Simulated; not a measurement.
# HgI, r2SCAN with spin-orbit coupling: a self-consistent calculation at fixed positions

Program: an electronic-structure code (development build), plane waves with its own PAW datasets. The cell is a known structure type with other elements put in, at an estimated volume. It was generated, and needn't be a real material.

## Input

Lengths are in Å, energies in eV and positions fractional. Keys for the starting density, mixing and convergence are left out.

```yaml
crystal:
  lattice:
    - [0.0, 3.077207, 3.077207]
    - [3.077207, 0.0, 3.077207]
    - [3.077207, 3.077207, 0.0]
  atoms:
    - { symbol: Hg, position: [0.0, 0.0, 0.0] }
    - { symbol: I, position: [0.5, 0.5, 0.5] }
kpoints:
  mp_grid: { grid: [5, 5, 5], shift: [0.0, 0.0, 0.0] }
magnetization:
  noncollinear: true
  spin_orbit: true
scf:
  occupations: { method: fermi_dirac }
hamiltonian:
  pseudopotentials: { kind: paw_fr }
  xc: r2scan
basis:
  ecutwfc: 500
```

## Result

- Free energy: -21318.9075 eV per cell, -10659.4538 eV per atom (its zero depends on the PAW datasets)
- Energy extrapolated to zero smearing: -21318.8829 eV per cell
- Valence electrons: 37
- k-points at the start of the run: 10
- Spin: spinor wavefunctions, with every site's spin moment under 0.01 μB

Electrons near each atom are the smooth valence density's integral over a sphere (radii in Å: Hg 1.40, I 1.40). The spheres may overlap, only waves up to 11 Å⁻¹ are summed, and the values aren't ionic charges.

| Atom | Electrons |
|---|---|
| Hg 1 | 18.55 |
| I 2 | 15.07 |

Long-wave Fourier components of the smooth valence density, as the integral over the cell of the density times exp(-iG·r), in electrons:

| h k l | d, Å | Re | Im |
|---|---|---|---|
| 0 0 1 | 3.553 | 2.65 | 0.00 |
| 0 1 0 | 3.553 | 2.65 | 0.00 |
| 1 0 0 | 3.553 | 2.65 | 0.00 |
| 1 1 1 | 3.553 | 2.65 | 0.00 |
| 0 1 1 | 3.077 | 23.1 | 0.00 |
| 1 0 1 | 3.077 | 23.1 | 0.00 |
| 1 1 0 | 3.077 | 23.1 | 0.00 |
| 0 1 -1 | 2.176 | 16.0 | 0.00 |
| 1 0 -1 | 2.176 | 16.0 | 0.00 |
| 1 1 2 | 2.176 | 16.0 | 0.00 |
| 1 2 1 | 2.176 | 16.0 | 0.00 |
| 1 -1 0 | 2.176 | 16.0 | 0.00 |
| 2 1 1 | 2.176 | 16.0 | 0.00 |
| 0 1 2 | 1.856 | 1.03 | 0.00 |

This state isn't known to be the ground state.
